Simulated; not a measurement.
# Cl2Gd2C, r2SCAN: a self-consistent calculation at fixed positions

Program: an electronic-structure code (development build), plane waves with its own PAW datasets. The cell matches entry 8103850 of the Crystallography Open Database, at 0.998 times its volume per atom.

## Input

Lengths are in Å, energies in eV and positions fractional. Keys for the starting density, mixing and convergence are left out.

```yaml
crystal:
  lattice:
    - [1.880605, 3.257301, 0.0]
    - [-1.880605, 3.257301, 0.0]
    - [0.0, 0.0, 9.454049]
  atoms:
    - { symbol: Cl, position: [0.3333, 0.3334, 0.8343] }
    - { symbol: Cl, position: [0.6667, 0.6666, 0.1657] }
    - { symbol: Gd, position: [0.3333, 0.3334, 0.35475] }
    - { symbol: Gd, position: [0.6667, 0.6666, 0.64525] }
    - { symbol: C, position: [0.0, 0.0, 0.5] }
kpoints:
  mp_grid: { grid: [6, 6, 2], shift: [0.0, 0.0, 0.0] }
magnetization:
  spin_polarized: false
scf:
  occupations: { method: fermi_dirac }
  lower_state_search: standard
hamiltonian:
  pseudopotentials: { kind: paw }
  xc: r2scan
basis:
  ecutwfc: 500
```

## Result

- Free energy: -21102.8626 eV per cell, -4220.5725 eV per atom (its zero depends on the PAW datasets)
- Energy extrapolated to zero smearing: -21102.7347 eV per cell
- Valence electrons: 54
- k-points at the start of the run: 26
- Spin: not polarised

Electrons near each atom are the smooth valence density's integral over a sphere (radii in Å: Cl 1.28, Gd 1.40, C 1.06). The spheres may overlap, only waves up to 11 Å⁻¹ are summed, and the values aren't ionic charges.

| Atom | Electrons |
|---|---|
| Cl 1 | 6.26 |
| Cl 2 | 6.26 |
| Gd 3 | 15.82 |
| Gd 4 | 15.82 |
| C 5 | 3.62 |

Long-wave Fourier components of the smooth valence density, as its integral over the cell times exp(-iG·r), in electrons:

| h k l | d, Å | Re | Im |
|---|---|---|---|
| 0 0 1 | 9.454 | -17.7 | 0.00 |
| 0 0 2 | 4.727 | -8.69 | 0.00 |
| 0 1 0 | 3.257 | -12.4 | 0.00 |
| 1 1 0 | 3.257 | -12.4 | 0.00 |
| 1 0 0 | 3.257 | -12.4 | 0.00 |
| 0 0 3 | 3.151 | 10.0 | 0.00 |
| 0 1 1 | 3.080 | -7.02 | 0.00 |
| 0 1 -1 | 3.080 | 11.4 | 0.00 |
| 1 0 1 | 3.080 | -7.03 | 0.00 |
| 1 0 -1 | 3.080 | 11.4 | 0.00 |
| 1 1 1 | 3.080 | 11.4 | 0.00 |
| 1 1 -1 | 3.080 | -7.03 | 0.00 |
| 0 1 2 | 2.682 | 26.4 | 0.00 |
| 0 1 -2 | 2.682 | -14.3 | 0.00 |

This state isn't known to be the ground state.
